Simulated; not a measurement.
# MnLa3, BLYP +U with spin-orbit coupling: a self-consistent calculation at fixed positions

Program: an electronic-structure code (development build), plane waves with its own PAW datasets. The cell is a known structure type with other elements put in, at an estimated volume. It was generated, and needn't be a real material.

## Input

Lengths are in Å, energies in eV and positions fractional. Keys for the starting density, mixing and convergence are left out.

```yaml
crystal:
  lattice:
    - [4.908683, 0.0, 0.0]
    - [0.0, 4.908683, 0.0]
    - [0.0, 0.0, 4.908683]
  atoms:
    - { symbol: Mn, position: [0.0, 0.0, 0.0], spin: 4.5, spin_axis: [0.14834, -0.95126, -0.27038] }
    - { symbol: La, position: [0.0, 0.5, 0.5] }
    - { symbol: La, position: [0.5, 0.0, 0.5] }
    - { symbol: La, position: [0.5, 0.5, 0.0] }
kpoints:
  mp_grid: { grid: [4, 4, 4], shift: [0.0, 0.0, 0.0] }
magnetization:
  noncollinear: true
  spin_orbit: true
scf:
  occupations: { method: fermi_dirac }
hamiltonian:
  pseudopotentials: { kind: paw_fr }
  xc: blyp
  hubbard:
    projectors: all-electron-ortho-atomic
    sites: [{ species: Mn, l: d, u: 2.71, j: 0.5 }]
basis:
  ecutwfc: 420
```

## Result

- Free energy: -22727.5442 eV per cell, -5681.8861 eV per atom (its zero depends on the PAW datasets)
- Energy extrapolated to zero smearing: -22727.4566 eV per cell
- Valence electrons: 48
- k-points at the start of the run: 36
- Spin: spinor wavefunctions
- Total spin moment of the cell: about (0.6, -3.9, -1.1) μB

Electrons near each atom are the smooth valence density's integral over a sphere (radii in Å: Mn 1.40, La 1.40). The spheres may overlap, only waves up to 11 Å⁻¹ are summed, and the values aren't ionic charges. The spin moments are the program's own, under a smooth weight round each atom that overlaps its neighbours', so an atom can show some of a neighbour's spin and they needn't add up to the total.

| Atom | Electrons | Spin moment (x, y, z), μB |
|---|---|---|
| Mn 1 | 13.93 | 0.59, -3.78, -1.07 |
| La 2 | 8.39 | -0.01, 0.05, 0.01 |
| La 3 | 8.39 | -0.01, 0.05, 0.01 |
| La 4 | 8.39 | -0.01, 0.05, 0.01 |

Eigenvalues of the Hubbard occupation matrices (spin and orbital together):

- Mn 1 3d: 0.08 0.08 0.08 0.09 0.09 0.98 0.98 0.98 0.98 0.98

Long-wave Fourier components of the smooth valence density, as its integral over the cell times exp(-iG·r), in electrons:

| h k l | d, Å | Re | Im |
|---|---|---|---|
| 0 0 1 | 4.909 | 5.55 | 0.00 |
| 0 1 0 | 4.909 | 5.55 | 0.00 |
| 1 0 0 | 4.909 | 5.55 | 0.00 |
| 0 1 1 | 3.471 | 6.22 | 0.00 |
| 0 1 -1 | 3.471 | 6.22 | 0.00 |
| 1 0 1 | 3.471 | 6.22 | 0.00 |
| 1 0 -1 | 3.471 | 6.22 | 0.00 |
| 1 1 0 | 3.471 | 6.22 | 0.00 |
| 1 -1 0 | 3.471 | 6.22 | 0.00 |
| 1 1 1 | 2.834 | 20.7 | 0.00 |
| 1 1 -1 | 2.834 | 20.7 | 0.00 |
| 1 -1 1 | 2.834 | 20.7 | 0.00 |
| 1 -1 -1 | 2.834 | 20.7 | 0.00 |
| 0 0 2 | 2.454 | 16.9 | 0.00 |

This state isn't known to be the ground state.
